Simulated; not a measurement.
# DyO6C3H3, PBE: a self-consistent calculation at fixed positions

Program: an electronic-structure code (development build), plane waves with its own PAW datasets. The cell is a slab in vacuum. It was generated, and needn't be a real material.

## Input

Lengths are in Å, energies in eV and positions fractional. Keys for the starting density, mixing and convergence are left out.

```yaml
crystal:
  lattice:
    - [6.332859, 0.0, 0.0]
    - [2.44078, -15.732934, 0.0]
    - [0.0, 0.0, 10.25339]
  atoms:
    - { symbol: Dy, position: [0.860332, 0.825065, 0.095405] }
    - { symbol: O, position: [0.096417, 0.702653, 0.032859] }
    - { symbol: O, position: [0.785657, 0.161308, 0.003113] }
    - { symbol: O, position: [0.996585, 0.957349, 0.093419] }
    - { symbol: O, position: [0.356214, 0.567344, 0.045487] }
    - { symbol: O, position: [0.469492, 0.153547, 0.115677] }
    - { symbol: O, position: [0.42671, 0.409256, 0.029663] }
    - { symbol: C, position: [0.215759, 0.640364, 0.090937] }
    - { symbol: C, position: [0.67209, 0.148243, 0.107259] }
    - { symbol: C, position: [0.35178, 0.33937, 0.0447] }
    - { symbol: H, position: [0.503651, 0.998531, 0.081317] }
    - { symbol: H, position: [0.029677, 0.496468, 0.07768] }
    - { symbol: H, position: [0.649458, 0.649628, 0.006496] }
kpoints:
  mp_grid: { grid: [3, 2, 1], shift: [0.0, 0.0, 0.0] }
magnetization:
  spin_polarized: false
scf:
  occupations: { method: fermi_dirac }
  lower_state_search: "off"
hamiltonian:
  pseudopotentials: { kind: paw }
  xc: pbe
basis:
  ecutwfc: 420
```

## Result

- Free energy: -14786.3349 eV per cell, -1137.4104 eV per atom (its zero depends on the PAW datasets)
- Energy extrapolated to zero smearing: -14785.8220 eV per cell
- Valence electrons: 71
- k-points at the start of the run: 4
- Spin: not polarised

Electrons near each atom are the smooth valence density's integral over a sphere (radii in Å: Dy 1.40, O 0.95, C 1.06, H 0.66). The spheres may overlap, only waves up to 11 Å⁻¹ are summed, and the values aren't ionic charges.

| Atom | Electrons |
|---|---|
| Dy 1 | 17.74 |
| O 2 | 5.82 |
| O 3 | 5.66 |
| O 4 | 5.29 |
| O 5 | 5.50 |
| O 6 | 5.74 |
| O 7 | 5.71 |
| C 8 | 4.41 |
| C 9 | 4.78 |
| C 10 | 3.96 |
| H 11 | 0.43 |
| H 12 | 0.41 |
| H 13 | 0.45 |

Long-wave Fourier components of the smooth valence density, as its integral over the cell times exp(-iG·r), in electrons:

| h k l | d, Å | Re | Im |
|---|---|---|---|
| 0 1 0 | 15.733 | 6.13 | 10.9 |
| 0 0 1 | 10.253 | 60.3 | -28.0 |
| 0 1 1 | 8.590 | 9.82 | 1.88 |
| 0 1 -1 | 8.590 | -3.82 | 15.8 |
| 0 2 0 | 7.867 | -9.90 | -0.11 |
| 1 0 0 | 6.258 | 5.31 | 5.00 |
| 0 2 1 | 6.241 | -6.10 | 3.72 |
| 0 2 -1 | 6.241 | -10.3 | -4.49 |
| 1 1 0 | 6.147 | 9.95 | 43.5 |
| 1 -1 0 | 5.531 | 14.7 | -3.12 |
| 1 0 1 | 5.342 | 7.71 | -0.18 |
| 1 0 -1 | 5.342 | 0.67 | 6.77 |
| 1 2 0 | 5.310 | -13.4 | 0.61 |
| 1 1 1 | 5.272 | 28.7 | 37.0 |

This state isn't known to be the ground state.
